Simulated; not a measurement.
# Ir2CB2Ce, PBEsol +U with spin-orbit coupling: a self-consistent calculation at fixed positions

Program: an electronic-structure code (development build), plane waves with its own PAW datasets. The cell is strained, with displaced atoms. It was generated, and needn't be a real material.

## Input

Lengths are in Å, energies in eV and positions fractional. Keys for the starting density, mixing and convergence are left out.

```yaml
crystal:
  lattice:
    - [-0.005933, 3.867176, 0.000741]
    - [3.941545, -0.005933, -0.004922]
    - [1.974429, 1.929625, -5.286424]
  atoms:
    - { symbol: Ir, position: [0.753606, 0.256557, 0.501021] }
    - { symbol: Ir, position: [0.246843, 0.760751, 0.496011] }
    - { symbol: C, position: [0.989682, 0.992044, 0.997422] }
    - { symbol: B, position: [0.149819, 0.149575, 0.709162] }
    - { symbol: B, position: [0.864899, 0.850335, 0.290751] }
    - { symbol: Ce, position: [0.492623, 0.4944, 0.993308] }
kpoints:
  mp_grid: { grid: [5, 5, 4], shift: [0.5, 0.0, 0.5] }
magnetization:
  noncollinear: true
  spin_orbit: true
scf:
  occupations: { method: fermi_dirac }
hamiltonian:
  pseudopotentials: { kind: paw_fr }
  xc: pbesol
  hubbard:
    projectors: all-electron-ortho-atomic
    sites: [{ species: Ce, l: f, u_eff: 5.13 }]
basis:
  ecutwfc: 420
```

## Result

- Free energy: -30704.5220 eV per cell, -5117.4203 eV per atom (its zero depends on the PAW datasets)
- Energy extrapolated to zero smearing: -30704.4611 eV per cell
- Valence electrons: 56
- k-points at the start of the run: 50
- Spin: spinor wavefunctions, with every site's spin moment under 0.01 μB

Electrons near each atom are the smooth valence density's integral over a sphere (radii in Å: Ir 1.40, C 1.06, B 1.15, Ce 1.40). The spheres may overlap, only waves up to 11 Å⁻¹ are summed, and the values aren't ionic charges.

| Atom | Electrons |
|---|---|
| Ir 1 | 16.22 |
| Ir 2 | 16.23 |
| C 3 | 4.05 |
| B 4 | 3.36 |
| B 5 | 3.33 |
| Ce 6 | 9.21 |

Eigenvalues of the Hubbard occupation matrices (spin and orbital together):

- Ce 6 4f: 0.01 0.01 0.01 0.01 0.01 0.01 0.01 0.01 0.02 0.02 0.03 0.03 0.35 0.35

Long-wave Fourier components of the smooth valence density, as its integral over the cell times exp(-iG·r), in electrons:

| h k l | d, Å | Re | Im |
|---|---|---|---|
| 0 0 1 | 5.284 | -17.6 | 0.15 |
| 0 1 1 | 3.696 | -0.90 | -0.28 |
| 0 1 0 | 3.690 | -0.82 | -0.09 |
| 1 0 0 | 3.632 | -0.45 | -0.20 |
| 1 0 1 | 3.631 | -1.91 | -0.40 |
| 1 -1 0 | 2.765 | -9.80 | -1.03 |
| 1 1 1 | 2.756 | -9.85 | 1.50 |
| 0 0 2 | 2.642 | 20.8 | 0.68 |
| 0 1 2 | 2.630 | -3.62 | -0.22 |
| 0 1 -1 | 2.623 | -3.83 | 0.12 |
| 1 0 -1 | 2.605 | -3.33 | 0.17 |
| 1 0 2 | 2.604 | -2.34 | -0.13 |
| 1 -1 -1 | 2.452 | 20.0 | 0.62 |
| 1 -1 1 | 2.448 | 19.8 | 1.23 |

A later search on this cell and these settings reached a lower state, so the state above isn't the ground state. An open f shell has many self-consistent states, and a run often ends in a higher one.
